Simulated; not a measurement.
# AgSc, r2SCAN: a self-consistent calculation at fixed positions

Program: an electronic-structure code (development build), plane waves with its own PAW datasets. The cell is a known structure type with other elements put in, then strained and with its atoms displaced. It was generated, and needn't be a real material.

## Input

Lengths are in Å, energies in eV and positions fractional. Keys for the starting density, mixing and convergence are left out.

```yaml
crystal:
  lattice:
    - [3.568929, -0.002902, -0.015721]
    - [-0.002902, 3.680237, 0.025919]
    - [-0.015721, 0.025919, 3.71451]
  atoms:
    - { symbol: Ag, position: [0.952502, 0.96886, 0.932757] }
    - { symbol: Sc, position: [0.511601, 0.499147, 0.57522] }
kpoints:
  mp_grid: { grid: [5, 5, 5], shift: [0.5, 0.0, 0.0] }
magnetization:
  spin_polarized: false
scf:
  occupations: { method: fermi_dirac }
  lower_state_search: "off"
hamiltonian:
  pseudopotentials: { kind: paw }
  xc: r2scan
basis:
  ecutwfc: 500
```

## Result

- Free energy: -9744.5118 eV per cell, -4872.2559 eV per atom (its zero depends on the PAW datasets)
- Energy extrapolated to zero smearing: -9744.4843 eV per cell
- Valence electrons: 30
- k-points at the start of the run: 63
- Spin: not polarised

Electrons near each atom are the smooth valence density's integral over a sphere (radii in Å: Ag 1.40, Sc 1.40). The spheres may overlap, only waves up to 11 Å⁻¹ are summed, and the values aren't ionic charges.

| Atom | Electrons |
|---|---|
| Ag 1 | 18.09 |
| Sc 2 | 9.29 |

Long-wave Fourier components of the smooth valence density, as the integral over the cell of the density times exp(-iG·r), in electrons:

| h k l | d, Å | Re | Im |
|---|---|---|---|
| 0 0 1 | 3.714 | 6.68 | 9.31 |
| 0 1 0 | 3.680 | 6.86 | 2.77 |
| 1 0 0 | 3.569 | 6.46 | 4.71 |
| 0 1 1 | 2.633 | 14.1 | 4.07 |
| 0 1 -1 | 2.596 | 15.7 | -0.01 |
| 1 0 -1 | 2.584 | 16.0 | 0.74 |
| 1 -1 0 | 2.564 | 16.4 | 0.72 |
| 1 0 1 | 2.562 | 12.8 | 4.50 |
| 1 1 0 | 2.560 | 15.1 | 4.87 |
| 1 -1 -1 | 2.126 | 4.37 | -4.54 |
| 1 1 1 | 2.111 | 1.57 | 9.33 |
| 1 1 -1 | 2.104 | 4.77 | -1.10 |
| 1 -1 1 | 2.094 | 3.85 | 6.71 |
| 0 0 2 | 1.857 | 7.06 | 2.63 |

This state isn't known to be the ground state.
